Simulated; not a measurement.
# Zr2Ga2Ni4, PBE: a self-consistent calculation at fixed positions

Program: an electronic-structure code (development build), plane waves with its own PAW datasets. The cell is strained, with displaced atoms. It was generated, and needn't be a real material.

## Input

Lengths are in Å, energies in eV and positions fractional. Keys for the starting density, mixing and convergence are left out.

```yaml
crystal:
  lattice:
    - [-3.031585, 6.107366, 2.999539]
    - [3.030123, -0.031896, 3.061868]
    - [2.999473, 3.03825, -0.001245]
  atoms:
    - { symbol: Zr, position: [0.239303, 0.756153, 0.504287] }
    - { symbol: Zr, position: [0.727976, 0.211374, 0.482425] }
    - { symbol: Ga, position: [0.014567, 0.012266, 0.019914] }
    - { symbol: Ga, position: [0.489918, 0.50519, 0.986443] }
    - { symbol: Ni, position: [0.115085, 0.36121, 0.262381] }
    - { symbol: Ni, position: [0.614435, 0.857052, 0.263352] }
    - { symbol: Ni, position: [0.377926, 0.171332, 0.739142] }
    - { symbol: Ni, position: [0.869233, 0.611494, 0.760481] }
kpoints:
  mp_grid: { grid: [3, 5, 5], shift: [0.0, 0.0, 0.5] }
magnetization:
  spin_polarized: false
scf:
  occupations: { method: fermi_dirac }
  lower_state_search: "off"
hamiltonian:
  pseudopotentials: { kind: paw }
  xc: pbe
basis:
  ecutwfc: 420
```

## Result

- Free energy: -39296.4078 eV per cell, -4912.0510 eV per atom (its zero depends on the PAW datasets)
- Energy extrapolated to zero smearing: -39296.3159 eV per cell
- Valence electrons: 122
- k-points at the start of the run: 38
- Spin: not polarised

Electrons near each atom are the smooth valence density's integral over a sphere (radii in Å: Zr 1.40, Ga 1.40, Ni 1.38). The spheres may overlap, only waves up to 11 Å⁻¹ are summed, and the values aren't ionic charges.

| Atom | Electrons |
|---|---|
| Zr 1 | 10.30 |
| Zr 2 | 10.30 |
| Ga 3 | 12.31 |
| Ga 4 | 12.36 |
| Ni 5 | 17.85 |
| Ni 6 | 17.88 |
| Ni 7 | 17.95 |
| Ni 8 | 17.78 |

Long-wave Fourier components of the smooth valence density, as the integral over the cell of the density times exp(-iG·r), in electrons:

| h k l | d, Å | Re | Im |
|---|---|---|---|
| 1 0 0 | 6.993 | -1.47 | -1.33 |
| 0 1 0 | 3.696 | -2.59 | -3.51 |
| 1 0 1 | 3.675 | 2.24 | -2.63 |
| 0 1 1 | 3.640 | -0.74 | -5.55 |
| 1 -1 0 | 3.545 | 9.98 | 1.34 |
| 0 0 1 | 3.497 | 3.25 | -0.95 |
| 2 0 0 | 3.497 | 9.05 | -3.21 |
| 1 1 1 | 3.496 | 0.95 | -4.70 |
| 2 0 1 | 3.054 | -25.7 | 0.28 |
| 1 1 0 | 3.047 | -24.0 | -0.78 |
| 1 -1 -1 | 3.015 | -24.5 | -3.66 |
| 2 -1 0 | 2.808 | -3.02 | -5.01 |
| 2 1 1 | 2.783 | 6.11 | -1.04 |
| 1 0 -1 | 2.769 | 1.50 | 2.14 |

This state isn't known to be the ground state. Spin polarisation was switched off, and a magnetic state may lie much lower.
